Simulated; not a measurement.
# Li2GeTeO6, r2SCAN: a self-consistent calculation at fixed positions

Program: an electronic-structure code (development build), plane waves with its own PAW datasets. The cell is strained, with displaced atoms. It was generated, and needn't be a real material.

## Input

Lengths are in Å, energies in eV and positions fractional. Keys for the starting density, mixing and convergence are left out.

```yaml
crystal:
  lattice:
    - [2.335272, 4.146205, -0.048566]
    - [-2.503208, 4.243163, 0.028541]
    - [-0.017769, -2.807514, 4.737503]
  atoms:
    - { symbol: Li, position: [0.374741, 0.281783, 0.927446] }
    - { symbol: Li, position: [0.028514, 0.028671, 0.129164] }
    - { symbol: Ge, position: [0.496818, 0.501948, 0.587707] }
    - { symbol: Te, position: [0.869588, 0.825921, 0.505163] }
    - { symbol: O, position: [0.861616, 0.62832, 0.710935] }
    - { symbol: O, position: [0.214981, 0.897051, 0.722181] }
    - { symbol: O, position: [0.681953, 0.217432, 0.717086] }
    - { symbol: O, position: [0.116138, 0.43237, 0.272857] }
    - { symbol: O, position: [0.699992, 0.112171, 0.273548] }
    - { symbol: O, position: [0.539987, 0.636761, 0.27318] }
kpoints:
  mp_grid: { grid: [5, 5, 4], shift: [0.0, 0.0, 0.0] }
magnetization:
  spin_polarized: false
scf:
  occupations: { method: fermi_dirac }
  lower_state_search: "off"
hamiltonian:
  pseudopotentials: { kind: paw }
  xc: r2scan
basis:
  ecutwfc: 500
```

## Result

- Free energy: -15113.4285 eV per cell, -1511.3429 eV per atom (its zero depends on the PAW datasets)
- Energy extrapolated to zero smearing: -15113.4285 eV per cell
- Valence electrons: 72
- k-points at the start of the run: 51
- Spin: not polarised

Electrons near each atom are the smooth valence density's integral over a sphere (radii in Å: Li 1.40, Ge 1.40, Te 1.40, O 0.95). The spheres may overlap, only waves up to 11 Å⁻¹ are summed, and the values aren't ionic charges.

| Atom | Electrons |
|---|---|
| Li 1 | 3.17 |
| Li 2 | 3.36 |
| Ge 3 | 15.67 |
| Te 4 | 16.89 |
| O 5 | 5.95 |
| O 6 | 6.15 |
| O 7 | 6.28 |
| O 8 | 5.82 |
| O 9 | 5.84 |
| O 10 | 5.81 |

Long-wave Fourier components of the smooth valence density, as its integral over the cell times exp(-iG·r), in electrons:

| h k l | d, Å | Re | Im |
|---|---|---|---|
| 0 0 1 | 4.729 | -24.0 | 5.20 |
| 0 1 0 | 4.111 | -6.64 | 7.93 |
| 1 1 -1 | 4.027 | -5.94 | -16.8 |
| 1 0 0 | 3.922 | -3.06 | 12.4 |
| 0 1 -1 | 3.614 | 8.45 | -10.1 |
| 1 0 -1 | 3.607 | 2.08 | -8.01 |
| 1 1 0 | 3.600 | 9.80 | 11.9 |
| 0 1 1 | 2.760 | 2.73 | -10.9 |
| 1 1 -2 | 2.715 | 0.32 | 19.0 |
| 1 0 1 | 2.648 | 1.45 | -10.5 |
| 1 2 -1 | 2.463 | 3.63 | 3.56 |
| 1 -1 0 | 2.417 | 11.9 | -3.14 |
| 2 1 -1 | 2.378 | 7.54 | 2.05 |
| 1 0 -2 | 2.369 | -0.79 | -2.75 |

This state isn't known to be the ground state.
